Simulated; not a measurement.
# Sn2Lu2Cd2, PBE: a self-consistent calculation at fixed positions

Program: an electronic-structure code (development build), plane waves with its own PAW datasets. The cell is a known structure type with other elements put in, then strained and with its atoms displaced. It was generated, and needn't be a real material.

## Input

Lengths are in Å, energies in eV and positions fractional. Keys for the starting density, mixing and convergence are left out.

```yaml
crystal:
  lattice:
    - [4.72177, -0.010265, -0.017874]
    - [-2.369775, 4.094424, 0.025891]
    - [-0.027888, 0.030546, 7.465915]
  atoms:
    - { symbol: Sn, position: [0.315748, 0.672128, 0.302003] }
    - { symbol: Sn, position: [0.664782, 0.36802, 0.789884] }
    - { symbol: Lu, position: [0.028128, 0.049542, 0.015719] }
    - { symbol: Lu, position: [0.967743, 0.987064, 0.500371] }
    - { symbol: Cd, position: [0.266218, 0.599913, 0.689152] }
    - { symbol: Cd, position: [0.693933, 0.382702, 0.176148] }
kpoints:
  mp_grid: { grid: [5, 5, 3], shift: [0.0, 0.5, 0.5] }
magnetization:
  spin_polarized: false
scf:
  occupations: { method: fermi_dirac }
  lower_state_search: "off"
hamiltonian:
  pseudopotentials: { kind: paw }
  xc: pbe
basis:
  ecutwfc: 420
```

## Result

- Free energy: -58023.0687 eV per cell, -9670.5115 eV per atom (its zero depends on the PAW datasets)
- Energy extrapolated to zero smearing: -58023.0055 eV per cell
- Valence electrons: 118
- k-points at the start of the run: 38
- Spin: not polarised

Electrons near each atom are the smooth valence density's integral over a sphere (radii in Å: Sn 1.40, Lu 1.40, Cd 1.40). The spheres may overlap, only waves up to 11 Å⁻¹ are summed, and the values aren't ionic charges.

| Atom | Electrons |
|---|---|
| Sn 1 | 12.41 |
| Sn 2 | 12.42 |
| Lu 3 | 22.85 |
| Lu 4 | 22.86 |
| Cd 5 | 18.99 |
| Cd 6 | 18.96 |

Long-wave Fourier components of the smooth valence density, as its integral over the cell times exp(-iG·r), in electrons:

| h k l | d, Å | Re | Im |
|---|---|---|---|
| 0 0 1 | 7.466 | 0.35 | -1.34 |
| 1 -1 0 | 4.097 | 16.3 | 2.34 |
| 0 1 0 | 4.089 | 2.48 | -4.36 |
| 1 0 0 | 4.082 | 22.7 | -0.96 |
| 0 0 2 | 3.733 | 1.57 | -16.1 |
| 1 -1 -1 | 3.608 | 9.83 | -14.6 |
| 0 1 1 | 3.599 | -4.68 | -24.5 |
| 1 0 -1 | 3.585 | -11.8 | 9.13 |
| 1 0 1 | 3.578 | 8.31 | 9.80 |
| 1 -1 1 | 3.575 | -7.10 | -16.2 |
| 0 1 -1 | 3.574 | 1.63 | -14.4 |
| 1 -1 -2 | 2.774 | 46.6 | 3.82 |
| 0 1 2 | 2.768 | 47.7 | 2.68 |
| 1 0 -2 | 2.758 | 39.5 | 4.78 |

This state isn't known to be the ground state.
